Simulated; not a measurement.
# Rb4Se6Ge2, a composed functional: a self-consistent calculation at fixed positions

Program: an electronic-structure code (development build), plane waves with its own PAW datasets. The cell is strained, with displaced atoms. It was generated, and needn't be a real material.

## Input

Lengths are in Å, energies in eV and positions fractional. Keys for the starting density, mixing and convergence are left out.

```yaml
crystal:
  lattice:
    - [-0.004833, 7.069996, -0.01193]
    - [6.883663, -3.539702, -0.024637]
    - [-1.255065, 3.549656, -8.130094]
  atoms:
    - { symbol: Rb, position: [0.80547, 0.436146, 0.817401] }
    - { symbol: Rb, position: [0.195243, 0.558488, 0.183767] }
    - { symbol: Se, position: [0.099536, 0.818096, 0.598964] }
    - { symbol: Se, position: [0.883062, 0.178576, 0.412232] }
    - { symbol: Ge, position: [0.123717, 0.043362, 0.813539] }
    - { symbol: Ge, position: [0.877233, 0.940552, 0.177148] }
    - { symbol: Se, position: [0.285103, 0.002609, 0.999789] }
    - { symbol: Se, position: [0.71499, 0.000344, 0.993353] }
    - { symbol: Rb, position: [0.590459, 0.80472, 0.635395] }
    - { symbol: Rb, position: [0.40654, 0.199146, 0.36964] }
    - { symbol: Se, position: [0.312542, 0.373497, 0.771414] }
    - { symbol: Se, position: [0.696202, 0.627679, 0.228187] }
kpoints:
  mp_grid: { grid: [3, 3, 3], shift: [0.5, 0.5, 0.0] }
magnetization:
  spin_polarized: false
scf:
  occupations: { method: gaussian, width: 0.1304 }
  lower_state_search: "off"
hamiltonian:
  pseudopotentials: { kind: paw }
  xc: { exchange: r2scan, correlation: pbe }
basis:
  ecutwfc: 500
```

## Result

- Free energy: -54593.1172 eV per cell, -4549.4264 eV per atom (its zero depends on the PAW datasets)
- Energy extrapolated to zero smearing: -54593.1172 eV per cell
- Valence electrons: 160
- k-points at the start of the run: 14
- Spin: not polarised

Electrons near each atom are the smooth valence density's integral over a sphere (radii in Å: Rb 1.40, Se 1.40, Ge 1.40). The spheres may overlap, only waves up to 11 Å⁻¹ are summed, and the values aren't ionic charges.

| Atom | Electrons |
|---|---|
| Rb 1 | 7.47 |
| Rb 2 | 7.46 |
| Se 3 | 15.22 |
| Se 4 | 15.08 |
| Ge 5 | 13.11 |
| Ge 6 | 13.00 |
| Se 7 | 15.05 |
| Se 8 | 15.03 |
| Rb 9 | 7.46 |
| Rb 10 | 7.47 |
| Se 11 | 15.08 |
| Se 12 | 15.15 |

Long-wave Fourier components of the smooth valence density, as its integral over the cell times exp(-iG·r), in electrons:

| h k l | d, Å | Re | Im |
|---|---|---|---|
| 0 0 1 | 8.130 | 15.7 | 2.02 |
| 0 1 0 | 6.806 | 36.4 | 0.81 |
| 1 -1 1 | 6.000 | 19.3 | -0.47 |
| 1 0 0 | 5.984 | 16.5 | 1.36 |
| 1 0 1 | 5.728 | 24.9 | -0.35 |
| 1 -1 0 | 5.720 | 29.6 | -1.85 |
| 0 1 -1 | 5.646 | 8.85 | -0.65 |
| 0 1 1 | 4.875 | 24.2 | 2.47 |
| 1 -1 2 | 4.255 | -41.7 | 0.46 |
| 1 0 -1 | 4.240 | -41.4 | -0.94 |
| 0 0 2 | 4.065 | -12.1 | -0.40 |
| 1 0 2 | 3.975 | -0.63 | -0.51 |
| 1 -1 -1 | 3.965 | -5.31 | -0.55 |
| 1 -2 1 | 3.828 | 7.88 | -0.98 |

This state isn't known to be the ground state.
